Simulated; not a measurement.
# Zr2Ir6, r2SCAN: a self-consistent calculation at fixed positions

Program: an electronic-structure code (development build), plane waves with its own PAW datasets. The cell is strained, with displaced atoms. It was generated, and needn't be a real material.

## Input

Lengths are in Å, energies in eV and positions fractional. Keys for the starting density, mixing and convergence are left out.

```yaml
crystal:
  lattice:
    - [3.94163, -0.0081, -3.92012]
    - [-0.00321, 3.957406, 0.004889]
    - [3.973973, 0.001679, 3.952462]
  atoms:
    - { symbol: Zr, position: [0.017804, 0.971915, 0.981573] }
    - { symbol: Zr, position: [0.486383, 0.006569, 0.483272] }
    - { symbol: Ir, position: [0.237538, 0.509437, 0.766317] }
    - { symbol: Ir, position: [0.726827, 0.500634, 0.25932] }
    - { symbol: Ir, position: [0.028689, 0.004843, 0.493638] }
    - { symbol: Ir, position: [0.527698, 0.98359, 0.027113] }
    - { symbol: Ir, position: [0.262283, 0.474246, 0.263109] }
    - { symbol: Ir, position: [0.749309, 0.504638, 0.735439] }
kpoints:
  mp_grid: { grid: [3, 5, 3], shift: [0.5, 0.0, 0.5] }
magnetization:
  spin_polarized: true
  magnetic_field: -123.28
scf:
  occupations: { method: gaussian, width: 0.1725 }
hamiltonian:
  pseudopotentials: { kind: paw }
  xc: r2scan
basis:
  ecutwfc: 500
```

## Result

- Free energy: -80087.3036 eV per cell, -10010.9129 eV per atom (its zero depends on the PAW datasets)
- Energy extrapolated to zero smearing: -80087.2683 eV per cell
- Valence electrons: 126
- k-points at the start of the run: 23
- Spin: collinear, with every site's spin moment under 0.01 μB

Electrons near each atom are the smooth valence density's integral over a sphere (radii in Å: Zr 1.40, Ir 1.40). The spheres may overlap, only waves up to 11 Å⁻¹ are summed, and the values aren't ionic charges.

| Atom | Electrons |
|---|---|
| Zr 1 | 10.38 |
| Zr 2 | 10.58 |
| Ir 3 | 16.23 |
| Ir 4 | 16.25 |
| Ir 5 | 16.23 |
| Ir 6 | 16.24 |
| Ir 7 | 16.31 |
| Ir 8 | 16.11 |

Long-wave Fourier components of the smooth valence density, as the integral over the cell of the density times exp(-iG·r), in electrons:

| h k l | d, Å | Re | Im |
|---|---|---|---|
| 0 0 1 | 5.605 | -2.11 | -2.98 |
| 1 0 0 | 5.559 | -2.19 | -2.03 |
| 1 0 1 | 3.958 | -8.32 | 9.04 |
| 0 1 0 | 3.957 | -9.19 | 1.10 |
| 1 0 -1 | 3.936 | -8.66 | -4.93 |
| 0 1 1 | 3.234 | -1.59 | 0.69 |
| 0 1 -1 | 3.232 | 3.68 | 5.26 |
| 1 -1 0 | 3.228 | 3.07 | -1.62 |
| 1 1 0 | 3.220 | -0.11 | -1.30 |
| 0 0 2 | 2.802 | -7.98 | 2.93 |
| 1 -1 1 | 2.801 | -7.46 | 2.45 |
| 1 1 1 | 2.796 | -7.40 | 6.31 |
| 1 -1 -1 | 2.794 | -8.26 | 6.85 |
| 1 1 -1 | 2.787 | -7.42 | 3.27 |

This state isn't known to be the ground state.
